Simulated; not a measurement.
# Re10Pd2, a composed functional: a self-consistent calculation at fixed positions

Program: an electronic-structure code (development build), plane waves with its own PAW datasets. The cell is a known structure type with other elements put in, at an estimated volume. It was generated, and needn't be a real material.

## Input

Lengths are in Å, energies in eV and positions fractional. Keys for the starting density, mixing and convergence are left out.

```yaml
crystal:
  lattice:
    - [0.0, 6.018957, 0.0]
    - [6.018957, 0.0, 0.0]
    - [3.009478, 3.009478, -4.668705]
  atoms:
    - { symbol: Re, position: [0.0, 0.0, 0.0] }
    - { symbol: Re, position: [0.5, 0.5, 0.0] }
    - { symbol: Pd, position: [0.25, 0.25, 0.5] }
    - { symbol: Pd, position: [0.75, 0.75, 0.5] }
    - { symbol: Re, position: [0.79, 0.29, 0.72] }
    - { symbol: Re, position: [0.29, 0.49, 0.72] }
    - { symbol: Re, position: [0.49, 0.99, 0.72] }
    - { symbol: Re, position: [0.99, 0.79, 0.72] }
    - { symbol: Re, position: [0.71, 0.51, 0.28] }
    - { symbol: Re, position: [0.21, 0.71, 0.28] }
    - { symbol: Re, position: [0.01, 0.21, 0.28] }
    - { symbol: Re, position: [0.51, 0.01, 0.28] }
kpoints:
  mp_grid: { grid: [4, 4, 4], shift: [0.0, 0.0, 0.0] }
magnetization:
  spin_polarized: false
scf:
  occupations: { method: fermi_dirac }
  lower_state_search: "off"
hamiltonian:
  pseudopotentials: { kind: paw }
  xc: { exchange: r2scan, correlation: pbe }
basis:
  ecutwfc: 500
```

## Result

- Free energy: -122747.2767 eV per cell, -10228.9397 eV per atom (its zero depends on the PAW datasets)
- Energy extrapolated to zero smearing: -122747.1748 eV per cell
- Valence electrons: 186
- k-points at the start of the run: 13
- Spin: not polarised

Electrons near each atom are the smooth valence density's integral over a sphere (radii in Å: Re 1.40, Pd 1.40). The spheres may overlap, only waves up to 11 Å⁻¹ are summed, and the values aren't ionic charges.

| Atom | Electrons |
|---|---|
| Re 1 | 14.51 |
| Re 2 | 14.51 |
| Pd 3 | 18.82 |
| Pd 4 | 18.82 |
| Re 5 | 14.13 |
| Re 6 | 14.13 |
| Re 7 | 14.13 |
| Re 8 | 14.13 |
| Re 9 | 14.13 |
| Re 10 | 14.13 |
| Re 11 | 14.13 |
| Re 12 | 14.13 |

Long-wave Fourier components of the smooth valence density, as its integral over the cell times exp(-iG·r), in electrons:

| h k l | d, Å | Re | Im |
|---|---|---|---|
| 0 0 1 | 4.669 | -23.7 | 0.00 |
| 1 -1 0 | 4.256 | 20.2 | 0.00 |
| 1 1 1 | 4.256 | 20.2 | 0.00 |
| 1 1 2 | 3.145 | -2.17 | 0.00 |
| 1 -1 1 | 3.145 | -2.17 | 0.00 |
| 1 -1 -1 | 3.145 | -2.17 | 0.00 |
| 1 1 0 | 3.145 | -2.17 | 0.00 |
| 0 2 1 | 3.010 | 19.5 | 0.00 |
| 2 0 1 | 3.010 | 19.5 | 0.00 |
| 1 -2 0 | 2.586 | -27.1 | 0.00 |
| 1 -2 -1 | 2.586 | -27.1 | 0.00 |
| 2 -1 0 | 2.586 | 27.1 | 0.00 |
| 2 -1 1 | 2.586 | 27.1 | 0.00 |
| 1 2 1 | 2.586 | 27.1 | 0.00 |

This state isn't known to be the ground state.
